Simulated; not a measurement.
# Al2F2, a composed functional: a self-consistent calculation at fixed positions

Program: an electronic-structure code (development build), plane waves with its own PAW datasets. The cell is a known structure type with other elements put in, at an estimated volume. It was generated, and needn't be a real material.

## Input

Lengths are in Å, energies in eV and positions fractional. Keys for the starting density, mixing and convergence are left out.

```yaml
crystal:
  lattice:
    - [3.11958, 0.0, 0.0]
    - [-1.55979, 2.701637, 0.0]
    - [0.0, 0.0, 5.076143]
  atoms:
    - { symbol: Al, position: [0.3333, 0.6667, 0.0] }
    - { symbol: Al, position: [0.6666, 0.3333, 0.5] }
    - { symbol: F, position: [0.3333, 0.6667, 0.375] }
    - { symbol: F, position: [0.6666, 0.3333, 0.875] }
kpoints:
  mp_grid: { grid: [7, 7, 4], shift: [0.0, 0.0, 0.5] }
magnetization:
  spin_polarized: false
scf:
  occupations: { method: fermi_dirac, width: 0.0157 }
  lower_state_search: "off"
hamiltonian:
  pseudopotentials: { kind: paw }
  xc: { exchange: { b88: 0.65, rpw86: 0.35 }, correlation: lda }
basis:
  ecutwfc: 420
```

## Result

- Free energy: -2748.7392 eV per cell, -687.1848 eV per atom (its zero depends on the PAW datasets)
- Energy extrapolated to zero smearing: -2748.7389 eV per cell
- Valence electrons: 20
- k-points at the start of the run: 32
- Spin: not polarised

Electrons near each atom are the smooth valence density's integral over a sphere (radii in Å: Al 1.40, F 0.96). The spheres may overlap, only waves up to 11 Å⁻¹ are summed, and the values aren't ionic charges.

| Atom | Electrons |
|---|---|
| Al 1 | 3.00 |
| Al 2 | 3.00 |
| F 3 | 6.91 |
| F 4 | 6.91 |

Long-wave Fourier components of the smooth valence density, as the integral over the cell of the density times exp(-iG·r), in electrons:

| h k l | d, Å | Re | Im |
|---|---|---|---|
| 0 1 0 | 2.702 | -5.11 | 0.00 |
| 1 0 0 | 2.702 | -5.11 | 0.00 |
| 1 -1 0 | 2.702 | -5.11 | 0.00 |
| 0 0 2 | 2.538 | 0.38 | 9.44 |
| 0 1 1 | 2.385 | 5.75 | -5.65 |
| 0 1 -1 | 2.385 | -5.75 | -5.65 |
| 1 0 1 | 2.385 | -5.75 | 5.65 |
| 1 0 -1 | 2.385 | 5.75 | 5.65 |
| 1 -1 1 | 2.385 | 5.75 | -5.65 |
| 1 -1 -1 | 2.385 | -5.75 | -5.65 |
| 0 1 2 | 1.850 | 0.16 | -3.79 |
| 0 1 -2 | 1.850 | 0.16 | 3.79 |
| 1 0 2 | 1.850 | 0.16 | -3.79 |
| 1 0 -2 | 1.850 | 0.16 | 3.79 |

This state isn't known to be the ground state.
